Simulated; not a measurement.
# O2C2H4, HSE06: a self-consistent calculation at fixed positions

Program: an electronic-structure code (development build), plane waves with its own PAW datasets. The system is an isolated atom, molecule or cluster in a periodic box.

## Input

Lengths are in Å, energies in eV and positions fractional. Keys for the starting density, mixing and convergence are left out.

```yaml
crystal:
  lattice:
    - [10.787552, 0.0, 0.0]
    - [0.0, 9.557201, 0.0]
    - [0.0, 0.0, 9.809032]
  atoms:
    - { symbol: O, position: [0.478407537, 0.613886679, 0.376200467] }
    - { symbol: C, position: [0.496305685, 0.494021813, 0.424848409] }
    - { symbol: O, position: [0.411278682, 0.386113321, 0.389818214] }
    - { symbol: C, position: [0.594059507, 0.473727078, 0.529684049] }
    - { symbol: H, position: [0.342076003, 0.395287476, 0.450973953] }
    - { symbol: H, position: [0.647924868, 0.567515189, 0.541800137] }
    - { symbol: H, position: [0.657923997, 0.392246155, 0.49160433] }
    - { symbol: H, position: [0.557129994, 0.435215146, 0.623799533] }
kpoints:
  mp_grid: { grid: [1, 1, 1], shift: [0, 0, 0] }
magnetization:
  spin_polarized: false
scf:
  occupations: { method: fermi_dirac, width: 0.0291 }
hamiltonian:
  pseudopotentials: { kind: paw }
  xc: hse06
basis:
  ecutwfc: 420
```

## Result

- Free energy: -1698.9606 eV per cell, -212.3701 eV per atom (its zero depends on the PAW datasets)
- Valence electrons: 24
- k-points at the start of the run: 1
- Spin: not polarised

Electrons near each atom are the smooth valence density's integral over a sphere (radii in Å: O 0.95, C 1.06, H 0.66). The spheres may overlap, only waves up to 11 Å⁻¹ are summed, and the values aren't ionic charges.

| Atom | Electrons |
|---|---|
| O 1 | 5.89 |
| C 2 | 5.10 |
| O 3 | 5.98 |
| C 4 | 4.72 |
| H 5 | 1.06 |
| H 6 | 0.89 |
| H 7 | 0.85 |
| H 8 | 0.89 |

Long-wave Fourier components of the smooth valence density, as its integral over the cell times exp(-iG·r), in electrons:

| h k l | d, Å | Re | Im |
|---|---|---|---|
| 1 0 0 | 10.788 | -20.4 | -0.79 |
| 0 0 1 | 9.809 | -19.1 | -8.50 |
| 0 1 0 | 9.557 | -19.4 | -1.72 |
| 1 0 1 | 7.257 | 12.4 | 7.66 |
| 1 0 -1 | 7.257 | 19.6 | -7.83 |
| 1 1 0 | 7.154 | 15.2 | 0.68 |
| 1 -1 0 | 7.154 | 17.7 | -0.74 |
| 0 1 1 | 6.845 | 15.9 | 7.97 |
| 0 1 -1 | 6.845 | 15.2 | -4.46 |
| 1 1 1 | 5.780 | -10.1 | -4.90 |
| 1 1 -1 | 5.780 | -14.2 | 4.32 |
| 1 -1 1 | 5.780 | -10.5 | -5.26 |
| 1 -1 -1 | 5.780 | -17.5 | 8.34 |
| 2 0 0 | 5.394 | 12.1 | 2.08 |

This state isn't known to be the ground state.
